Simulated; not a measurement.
# O6Tl6F2C2, PBE: a self-consistent calculation at fixed positions

Program: an electronic-structure code (development build), plane waves with its own PAW datasets. The cell is a slab in vacuum. It was generated, and needn't be a real material.

## Input

Lengths are in Å, energies in eV and positions fractional. Keys for the starting density, mixing and convergence are left out.

```yaml
crystal:
  lattice:
    - [7.438994, 0.0, 0.0]
    - [3.991797, -6.453474, 0.0]
    - [0.0, 0.0, 14.141241]
  atoms:
    - { symbol: O, position: [0.488973, 0.672757, 0.36351] }
    - { symbol: O, position: [0.492826, 0.33002, 0.154807] }
    - { symbol: O, position: [0.168597, 0.805583, 0.37636] }
    - { symbol: O, position: [0.821249, 0.191334, 0.161416] }
    - { symbol: O, position: [0.307243, 0.005831, 0.366123] }
    - { symbol: O, position: [0.685008, 0.989876, 0.157463] }
    - { symbol: Tl, position: [0.899306, 0.24553, 0.362755] }
    - { symbol: Tl, position: [0.100234, 0.742625, 0.160715] }
    - { symbol: Tl, position: [0.74669, 0.840967, 0.365738] }
    - { symbol: Tl, position: [0.254546, 0.153269, 0.151562] }
    - { symbol: F, position: [0.985233, 0.491001, 0.256082] }
    - { symbol: F, position: [0.999414, 0.499615, 0.054934] }
    - { symbol: C, position: [0.324065, 0.818347, 0.358649] }
    - { symbol: C, position: [0.671367, 0.172244, 0.153142] }
    - { symbol: Tl, position: [0.338014, 0.397243, 0.36434] }
    - { symbol: Tl, position: [0.649537, 0.592765, 0.150934] }
kpoints:
  mp_grid: { grid: [3, 3, 1], shift: [0.5, 0.5, 0.0] }
magnetization:
  spin_polarized: false
scf:
  occupations: { method: cold, width: 0.1517 }
  lower_state_search: "off"
hamiltonian:
  pseudopotentials: { kind: paw }
  xc: pbe
basis:
  ecutwfc: 420
```

## Result

- Free energy: -74185.3003 eV per cell, -4636.5813 eV per atom (its zero depends on the PAW datasets)
- Energy extrapolated to zero smearing: -74185.3003 eV per cell
- Valence electrons: 136
- k-points at the start of the run: 5
- Spin: not polarised

Electrons near each atom are the smooth valence density's integral over a sphere (radii in Å: O 0.95, Tl 1.40, F 0.96, C 1.06). The spheres may overlap, only waves up to 11 Å⁻¹ are summed, and the values aren't ionic charges.

| Atom | Electrons |
|---|---|
| O 1 | 6.17 |
| O 2 | 6.01 |
| O 3 | 6.00 |
| O 4 | 6.06 |
| O 5 | 5.80 |
| O 6 | 5.84 |
| Tl 7 | 11.12 |
| Tl 8 | 11.12 |
| Tl 9 | 11.10 |
| Tl 10 | 11.12 |
| F 11 | 6.63 |
| F 12 | 6.61 |
| C 13 | 6.61 |
| C 14 | 6.40 |
| Tl 15 | 11.11 |
| Tl 16 | 11.13 |

Long-wave Fourier components of the smooth valence density, as its integral over the cell times exp(-iG·r), in electrons:

| h k l | d, Å | Re | Im |
|---|---|---|---|
| 0 0 1 | 14.141 | 0.49 | -103 |
| 0 0 2 | 7.071 | -28.5 | -0.33 |
| 1 1 0 | 6.562 | -3.78 | -0.19 |
| 0 1 0 | 6.454 | -6.44 | -0.36 |
| 1 0 0 | 6.327 | 4.96 | -0.52 |
| 1 1 1 | 5.952 | -7.15 | 5.48 |
| 1 1 -1 | 5.952 | -7.57 | 3.46 |
| 0 1 1 | 5.871 | -8.26 | -3.25 |
| 0 1 -1 | 5.871 | -6.47 | -9.95 |
| 1 0 1 | 5.775 | 5.45 | 4.23 |
| 1 0 -1 | 5.775 | 4.77 | 8.74 |
| 1 1 2 | 4.810 | 6.08 | 3.35 |
| 1 1 -2 | 4.810 | -9.47 | -5.46 |
| 0 1 2 | 4.767 | -9.93 | 6.57 |

This state isn't known to be the ground state.
